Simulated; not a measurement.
# Si2Pt2Th, PBEsol: a self-consistent calculation at fixed positions

Program: an electronic-structure code (development build), plane waves with its own PAW datasets. The cell is strained, with displaced atoms. It was generated, and needn't be a real material.

## Input

Lengths are in Å, energies in eV and positions fractional. Keys for the starting density, mixing and convergence are left out.

```yaml
crystal:
  lattice:
    - [-0.000606, 4.322162, 0.002785]
    - [4.324878, -0.000606, -0.002252]
    - [2.164725, 2.157576, -4.969304]
  atoms:
    - { symbol: Si, position: [0.355278, 0.398196, 0.264236] }
    - { symbol: Si, position: [0.673126, 0.652199, 0.726506] }
    - { symbol: Pt, position: [0.729921, 0.225683, 0.550147] }
    - { symbol: Pt, position: [0.21691, 0.669801, 0.527703] }
    - { symbol: Th, position: [0.021119, 0.97306, 0.975861] }
kpoints:
  mp_grid: { grid: [5, 5, 4], shift: [0.5, 0.0, 0.5] }
magnetization:
  spin_polarized: false
scf:
  occupations: { method: fermi_dirac }
  lower_state_search: "off"
hamiltonian:
  pseudopotentials: { kind: paw }
  xc: pbesol
basis:
  ecutwfc: 420
```

## Result

- Free energy: -39070.5587 eV per cell, -7814.1117 eV per atom (its zero depends on the PAW datasets)
- Energy extrapolated to zero smearing: -39070.5129 eV per cell
- Valence electrons: 56
- k-points at the start of the run: 50
- Spin: not polarised

Electrons near each atom are the smooth valence density's integral over a sphere (radii in Å: Si 1.40, Pt 1.40, Th 1.40). The spheres may overlap, only waves up to 11 Å⁻¹ are summed, and the values aren't ionic charges.

| Atom | Electrons |
|---|---|
| Si 1 | 3.74 |
| Si 2 | 4.17 |
| Pt 3 | 17.34 |
| Pt 4 | 17.45 |
| Th 5 | 8.52 |

Long-wave Fourier components of the smooth valence density, as its integral over the cell times exp(-iG·r), in electrons:

| h k l | d, Å | Re | Im |
|---|---|---|---|
| 0 0 1 | 4.970 | -21.7 | 8.35 |
| 0 1 1 | 3.967 | 9.78 | 2.82 |
| 1 0 0 | 3.966 | 4.95 | -0.43 |
| 0 1 0 | 3.964 | -1.16 | -0.05 |
| 1 0 1 | 3.962 | 0.02 | 0.54 |
| 1 -1 0 | 3.058 | -15.8 | 2.54 |
| 1 1 1 | 3.057 | -14.6 | -5.13 |
| 0 1 2 | 2.631 | -2.26 | 2.14 |
| 1 0 -1 | 2.631 | 4.36 | -0.73 |
| 0 1 -1 | 2.629 | 5.39 | 0.87 |
| 1 0 2 | 2.628 | 6.93 | -0.66 |
| 1 -1 -1 | 2.606 | 20.3 | 0.29 |
| 1 1 0 | 2.604 | 18.4 | 8.93 |
| 1 1 2 | 2.603 | 20.0 | 1.09 |

This state isn't known to be the ground state.
